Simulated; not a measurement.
# O3CNSeH5, r2SCAN: a self-consistent calculation at fixed positions

Program: an electronic-structure code (development build), plane waves with its own PAW datasets. The system is an isolated atom, molecule or cluster in a periodic box.

## Input

Lengths are in Å, energies in eV and positions fractional. Keys for the starting density, mixing and convergence are left out.

```yaml
crystal:
  lattice:
    - [13.106241, 0.0, 0.0]
    - [0.0, 13.299541, 0.0]
    - [0.0, 0.0, 15.123388]
  atoms:
    - { symbol: O, position: [0.552883238, 0.487536471, 0.609723304] }
    - { symbol: C, position: [0.568523633, 0.584005426, 0.580064332] }
    - { symbol: O, position: [0.602882189, 0.582789678, 0.488624489] }
    - { symbol: "N", position: [0.525205118, 0.556148975, 0.43492024] }
    - { symbol: O, position: [0.519360011, 0.454348368, 0.437771096] }
    - { symbol: Se, position: [0.46830564, 0.41614533, 0.324146033] }
    - { symbol: H, position: [0.557796081, 0.49455307, 0.675853967] }
    - { symbol: H, position: [0.625965504, 0.627781872, 0.622455181] }
    - { symbol: H, position: [0.503115703, 0.631401847, 0.583529562] }
    - { symbol: H, position: [0.455426604, 0.584839629, 0.459317262] }
    - { symbol: H, position: [0.374034496, 0.368598153, 0.357218036] }
kpoints:
  mp_grid: { grid: [1, 1, 1], shift: [0.0, 0.0, 0.0] }
magnetization:
  spin_polarized: false
scf:
  occupations: { method: fermi_dirac }
  lower_state_search: "off"
hamiltonian:
  pseudopotentials: { kind: paw }
  xc: r2scan
basis:
  ecutwfc: 500
```

## Result

- Free energy: -7893.1592 eV per cell, -717.5599 eV per atom (its zero depends on the PAW datasets)
- Energy extrapolated to zero smearing: -7893.1591 eV per cell
- Valence electrons: 48
- k-points at the start of the run: 1
- Spin: not polarised

Electrons near each atom are the smooth valence density's integral over a sphere (radii in Å: O 0.95, C 1.06, N 1.02, Se 1.40, H 0.66). The spheres may overlap, only waves up to 11 Å⁻¹ are summed, and the values aren't ionic charges.

| Atom | Electrons |
|---|---|
| O 1 | 6.00 |
| C 2 | 4.95 |
| O 3 | 6.01 |
| N 4 | 5.80 |
| O 5 | 5.84 |
| Se 6 | 15.19 |
| H 7 | 0.96 |
| H 8 | 0.83 |
| H 9 | 0.94 |
| H 10 | 0.91 |
| H 11 | 0.70 |

Long-wave Fourier components of the smooth valence density, as its integral over the cell times exp(-iG·r), in electrons:

| h k l | d, Å | Re | Im |
|---|---|---|---|
| 0 0 1 | 15.123 | -34.6 | -12.2 |
| 0 1 0 | 13.300 | -41.9 | -2.34 |
| 1 0 0 | 13.106 | -43.9 | 5.73 |
| 0 1 1 | 9.987 | 22.0 | 8.32 |
| 0 1 -1 | 9.987 | 38.7 | -11.8 |
| 1 0 1 | 9.905 | 26.3 | 5.38 |
| 1 0 -1 | 9.905 | 36.5 | -18.3 |
| 1 1 0 | 9.335 | 33.7 | -2.34 |
| 1 -1 0 | 9.335 | 43.2 | -8.17 |
| 1 1 1 | 7.944 | -12.1 | -1.84 |
| 1 1 -1 | 7.944 | -36.2 | 15.4 |
| 1 -1 1 | 7.944 | -34.7 | -6.27 |
| 1 -1 -1 | 7.944 | -27.8 | 15.8 |
| 0 0 2 | 7.562 | 7.74 | 10.5 |

This state isn't known to be the ground state.
